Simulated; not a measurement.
# Co3Se4Sn, RPBE +U: a self-consistent calculation at fixed positions

Program: an electronic-structure code (development build), plane waves with its own PAW datasets. The cell is a known structure type with other elements put in, then strained and with its atoms displaced. It was generated, and needn't be a real material.

## Input

Lengths are in Å, energies in eV and positions fractional. Keys for the starting density, mixing and convergence are left out.

```yaml
crystal:
  lattice:
    - [0.014444, 5.748812, 0.032403]
    - [5.665615, 0.014444, -0.049763]
    - [2.889703, 2.849284, -5.663704]
  atoms:
    - { symbol: Co, position: [0.010576, 0.001065, 0.991242] }
    - { symbol: Se, position: [0.366289, 0.367414, 0.73902] }
    - { symbol: Se, position: [0.628804, 0.104168, 0.266609] }
    - { symbol: Se, position: [0.883973, 0.886043, 0.740172] }
    - { symbol: Se, position: [0.106903, 0.626852, 0.257989] }
    - { symbol: Sn, position: [0.509863, 0.509866, 0.995036] }
    - { symbol: Co, position: [0.730352, 0.244708, 0.506653] }
    - { symbol: Co, position: [0.245139, 0.750086, 0.500131] }
kpoints:
  mp_grid: { grid: [4, 4, 3], shift: [0.0, 0.5, 0.0] }
magnetization:
  spin_polarized: false
scf:
  occupations: { method: fermi_dirac, width: 0.0528 }
  lower_state_search: "off"
hamiltonian:
  pseudopotentials: { kind: paw }
  xc: rpbe
  hubbard:
    projectors: all-electron-ortho-atomic
    sites: [{ species: Co, l: d, u_eff: 6.46 }]
basis:
  ecutwfc: 420
```

## Result

- Free energy: -43314.7941 eV per cell, -5414.3493 eV per atom (its zero depends on the PAW datasets)
- Energy extrapolated to zero smearing: -43314.7749 eV per cell
- Valence electrons: 129
- k-points at the start of the run: 24
- Spin: not polarised

Electrons near each atom are the smooth valence density's integral over a sphere (radii in Å: Co 1.39, Se 1.40, Sn 1.40). The spheres may overlap, only waves up to 11 Å⁻¹ are summed, and the values aren't ionic charges.

| Atom | Electrons |
|---|---|
| Co 1 | 16.46 |
| Se 2 | 15.16 |
| Se 3 | 15.14 |
| Se 4 | 15.20 |
| Se 5 | 15.13 |
| Sn 6 | 12.27 |
| Co 7 | 16.48 |
| Co 8 | 16.45 |

Eigenvalues of the Hubbard occupation matrices (for one spin):

- Co 1 3d: 0.10 0.90 0.96 0.98 0.98
- Co 7 3d: 0.11 0.89 0.96 0.97 0.98
- Co 8 3d: 0.10 0.92 0.95 0.98 0.98

Long-wave Fourier components of the smooth valence density, as its integral over the cell times exp(-iG·r), in electrons:

| h k l | d, Å | Re | Im |
|---|---|---|---|
| 0 0 1 | 5.654 | -7.91 | 1.86 |
| 1 0 0 | 5.148 | 4.90 | -0.14 |
| 0 1 1 | 5.101 | 6.02 | 1.52 |
| 1 0 1 | 5.101 | 7.80 | -0.54 |
| 0 1 0 | 5.030 | 6.93 | 0.99 |
| 1 1 1 | 4.045 | -4.15 | -3.97 |
| 1 -1 0 | 4.024 | -4.03 | -1.95 |
| 1 -1 -1 | 3.311 | 48.1 | -45.7 |
| 1 1 2 | 3.297 | 49.8 | -44.5 |
| 1 1 0 | 3.283 | 45.6 | 46.2 |
| 1 -1 1 | 3.247 | 48.4 | 46.4 |
| 1 0 -1 | 3.169 | 4.47 | -0.81 |
| 0 1 2 | 3.164 | 2.41 | 1.81 |
| 1 0 2 | 3.136 | 1.09 | -0.40 |

A later search on this cell and these settings reached a state 9.8 meV per atom lower, so the state above isn't the ground state.
